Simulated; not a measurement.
# N2CLi2, a composed functional: a self-consistent calculation at fixed positions

Program: an electronic-structure code (development build), plane waves with its own PAW datasets. The cell is strained, with displaced atoms. It was generated, and needn't be a real material.

## Input

Lengths are in Å, energies in eV and positions fractional. Keys for the starting density, mixing and convergence are left out.

```yaml
crystal:
  lattice:
    - [0.03838, 3.662377, -0.086157]
    - [3.765719, 0.03838, -0.074981]
    - [1.990188, 1.951654, -4.580166]
  atoms:
    - { symbol: "N", position: [0.150385, 0.130751, 0.703783] }
    - { symbol: "N", position: [0.883351, 0.907975, 0.275437] }
    - { symbol: C, position: [0.961072, 0.005334, 0.003547] }
    - { symbol: Li, position: [0.755342, 0.2589, 0.483461] }
    - { symbol: Li, position: [0.260138, 0.72486, 0.503311] }
kpoints:
  mp_grid: { grid: [3, 3, 2], shift: [0, 0, 0] }
magnetization:
  spin_polarized: false
scf:
  occupations: { method: fermi_dirac, width: 0.1304 }
hamiltonian:
  pseudopotentials: { kind: paw }
  xc:
    exchange: pbe
    correlation: pbe
    exx: { coeff: 0.217, omega: 0.217 }
basis:
  ecutwfc: 420
```

## Result

The hybrid ran on the mesh above. Its free energy and density were then corrected to a 5×5×4 mesh, by adding the change that a PBE run showed between the two meshes.

- Free energy: -1430.6966 eV per cell, -286.1393 eV per atom (its zero depends on the PAW datasets)
- Valence electrons: 20
- k-points at the start of the run: 10
- Spin: not polarised

Electrons near each atom are the smooth valence density's integral over a sphere (radii in Å: N 1.02, C 1.06, Li 1.40). The spheres may overlap, only waves up to 11 Å⁻¹ are summed, and the values aren't ionic charges.

| Atom | Electrons |
|---|---|
| N 1 | 5.12 |
| N 2 | 5.27 |
| C 3 | 4.69 |
| Li 4 | 3.26 |
| Li 5 | 3.20 |

Long-wave Fourier components of the smooth valence density, as the integral over the cell of the density times exp(-iG·r), in electrons:

| h k l | d, Å | Re | Im |
|---|---|---|---|
| 0 0 1 | 4.493 | -3.60 | -0.32 |
| 0 1 1 | 3.520 | 6.18 | -0.32 |
| 1 0 1 | 3.444 | 7.09 | 0.33 |
| 0 1 0 | 3.424 | 7.83 | -0.83 |
| 1 0 0 | 3.336 | 7.23 | 0.01 |
| 1 1 1 | 2.649 | 4.15 | -0.79 |
| 1 -1 0 | 2.598 | 4.21 | 0.93 |
| 0 1 2 | 2.389 | -3.80 | -0.18 |
| 1 0 2 | 2.371 | -4.05 | 0.10 |
| 1 1 2 | 2.345 | 2.28 | 0.70 |
| 0 1 -1 | 2.301 | -2.14 | 0.81 |
| 1 0 -1 | 2.268 | -3.25 | 1.15 |
| 1 -1 1 | 2.255 | 4.07 | 0.06 |
| 0 0 2 | 2.247 | 0.06 | -0.43 |

This state isn't known to be the ground state.
